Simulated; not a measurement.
# Ag2F6Rb2, r2SCAN with spin-orbit coupling: a self-consistent calculation at fixed positions

Program: an electronic-structure code (development build), plane waves with its own PAW datasets. The cell matches entry 1509323 of the Crystallography Open Database, at 0.990 times its volume per atom.

## Input

Lengths are in Å, energies in eV and positions fractional. Keys for the starting density, mixing and convergence are left out.

```yaml
crystal:
  lattice:
    - [-3.15707, 3.15707, 4.206104]
    - [3.15707, -3.15707, 4.206104]
    - [3.15707, 3.15707, -4.206104]
  atoms:
    - { symbol: Ag, position: [0.5, 0.0, 0.5] }
    - { symbol: Ag, position: [0.0, 0.5, 0.5] }
    - { symbol: F, position: [0.75, 0.25, 0.5] }
    - { symbol: F, position: [0.25, 0.75, 0.5] }
    - { symbol: Rb, position: [0.25, 0.25, 0.0] }
    - { symbol: Rb, position: [0.75, 0.75, 0.0] }
    - { symbol: F, position: [0.73, 0.23, 0.96] }
    - { symbol: F, position: [0.23, 0.27, 0.5] }
    - { symbol: F, position: [0.27, 0.77, 0.04] }
    - { symbol: F, position: [0.77, 0.73, 0.5] }
kpoints:
  mp_grid: { grid: [4, 4, 4], shift: [0.0, 0.0, 0.0] }
magnetization:
  noncollinear: true
  spin_orbit: true
scf:
  occupations: { method: fermi_dirac, width: 0.0552 }
hamiltonian:
  pseudopotentials: { kind: paw_fr }
  xc: r2scan
basis:
  ecutwfc: 500
```

## Result

- Free energy: -26601.9515 eV per cell, -2660.1951 eV per atom (its zero depends on the PAW datasets)
- Energy extrapolated to zero smearing: -26601.9403 eV per cell
- Valence electrons: 98
- k-points at the start of the run: 64 (the crystal's symmetry wasn't imposed)
- Spin: spinor wavefunctions, with every site's spin moment under 0.01 μB

Electrons near each atom are the smooth valence density's integral over a sphere (radii in Å: Ag 1.40, F 0.96, Rb 1.40). The spheres may overlap, only waves up to 11 Å⁻¹ are summed, and the values aren't ionic charges.

| Atom | Electrons |
|---|---|
| Ag 1 | 18.09 |
| Ag 2 | 18.09 |
| F 3 | 6.71 |
| F 4 | 6.71 |
| Rb 5 | 7.44 |
| Rb 6 | 7.44 |
| F 7 | 6.70 |
| F 8 | 6.70 |
| F 9 | 6.70 |
| F 10 | 6.70 |

Long-wave Fourier components of the smooth valence density, as its integral over the cell times exp(-iG·r), in electrons:

| h k l | d, Å | Re | Im |
|---|---|---|---|
| 0 0 1 | 4.465 | -31.8 | 0.00 |
| 1 -1 0 | 4.465 | -31.8 | 0.00 |
| 1 1 -1 | 4.206 | 31.1 | 0.00 |
| 1 -1 1 | 3.157 | 24.1 | 0.00 |
| 1 -1 -1 | 3.157 | 24.1 | 0.00 |
| 0 2 -1 | 3.062 | -23.2 | 0.00 |
| 1 1 0 | 3.062 | -23.2 | 0.00 |
| 1 1 -2 | 3.062 | -23.2 | 0.00 |
| 2 0 -1 | 3.062 | -23.2 | 0.00 |
| 0 1 1 | 2.677 | 5.00 | 0.00 |
| 0 1 -2 | 2.677 | -5.00 | 0.00 |
| 1 0 1 | 2.677 | -5.00 | 0.00 |
| 1 0 -2 | 2.677 | 5.00 | 0.00 |
| 1 -2 0 | 2.677 | -5.00 | 0.00 |

This state isn't known to be the ground state.
